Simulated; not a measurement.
# Hg2O4, HSE06: a self-consistent calculation at fixed positions

Program: an electronic-structure code (development build), plane waves with its own PAW datasets. The cell is strained, with displaced atoms. It was generated, and needn't be a real material.

## Input

Lengths are in Å, energies in eV and positions fractional. Keys for the starting density, mixing and convergence are left out.

```yaml
crystal:
  lattice:
    - [2.147224, 2.660147, -0.046553]
    - [2.272258, -2.762529, -0.010292]
    - [2.287129, -0.00667, -6.704242]
  atoms:
    - { symbol: Hg, position: [0.001887, 0.999738, 0.98983] }
    - { symbol: Hg, position: [0.009337, 0.006389, 0.489952] }
    - { symbol: O, position: [0.491896, 0.465554, 0.372022] }
    - { symbol: O, position: [0.492879, 0.447055, 0.852184] }
    - { symbol: O, position: [0.517701, 0.509853, 0.14754] }
    - { symbol: O, position: [0.529703, 0.491786, 0.627652] }
kpoints:
  mp_grid: { grid: [3, 3, 2], shift: [0, 0, 0] }
magnetization:
  spin_polarized: false
scf:
  occupations: { method: fermi_dirac }
hamiltonian:
  pseudopotentials: { kind: paw }
  xc: hse06
basis:
  ecutwfc: 420
```

## Result

The hybrid ran on the mesh above. Its free energy and density were then corrected to a 6×5×3 mesh, by adding the change that a PBE run showed between the two meshes.

- Free energy: -29889.4158 eV per cell, -4981.5693 eV per atom (its zero depends on the PAW datasets)
- Valence electrons: 64
- k-points at the start of the run: 10
- Spin: not polarised

Electrons near each atom are the smooth valence density's integral over a sphere (radii in Å: Hg 1.40, O 0.95). The spheres may overlap, only waves up to 11 Å⁻¹ are summed, and the values aren't ionic charges.

| Atom | Electrons |
|---|---|
| Hg 1 | 18.70 |
| Hg 2 | 18.69 |
| O 3 | 5.66 |
| O 4 | 5.65 |
| O 5 | 5.60 |
| O 6 | 5.62 |

Long-wave Fourier components of the smooth valence density, as its integral over the cell times exp(-iG·r), in electrons:

| h k l | d, Å | Re | Im |
|---|---|---|---|
| 0 0 1 | 6.674 | -1.04 | 0.01 |
| 0 1 1 | 3.397 | 1.81 | 0.82 |
| 0 1 0 | 3.380 | 8.87 | -3.00 |
| 0 0 2 | 3.337 | 24.0 | 3.39 |
| 1 0 1 | 3.268 | 0.56 | 0.42 |
| 1 0 0 | 3.226 | 8.26 | -0.03 |
| 0 1 2 | 2.767 | 27.7 | 3.16 |
| 0 1 -1 | 2.738 | 0.08 | 0.46 |
| 1 0 2 | 2.711 | 26.7 | 1.91 |
| 1 -1 0 | 2.709 | 38.2 | -3.29 |
| 1 0 -1 | 2.640 | 0.94 | 0.27 |
| 1 -1 1 | 2.523 | 0.20 | 0.19 |
| 1 -1 -1 | 2.498 | -1.55 | 0.49 |
| 0 0 3 | 2.225 | -1.42 | 0.03 |

This state isn't known to be the ground state.
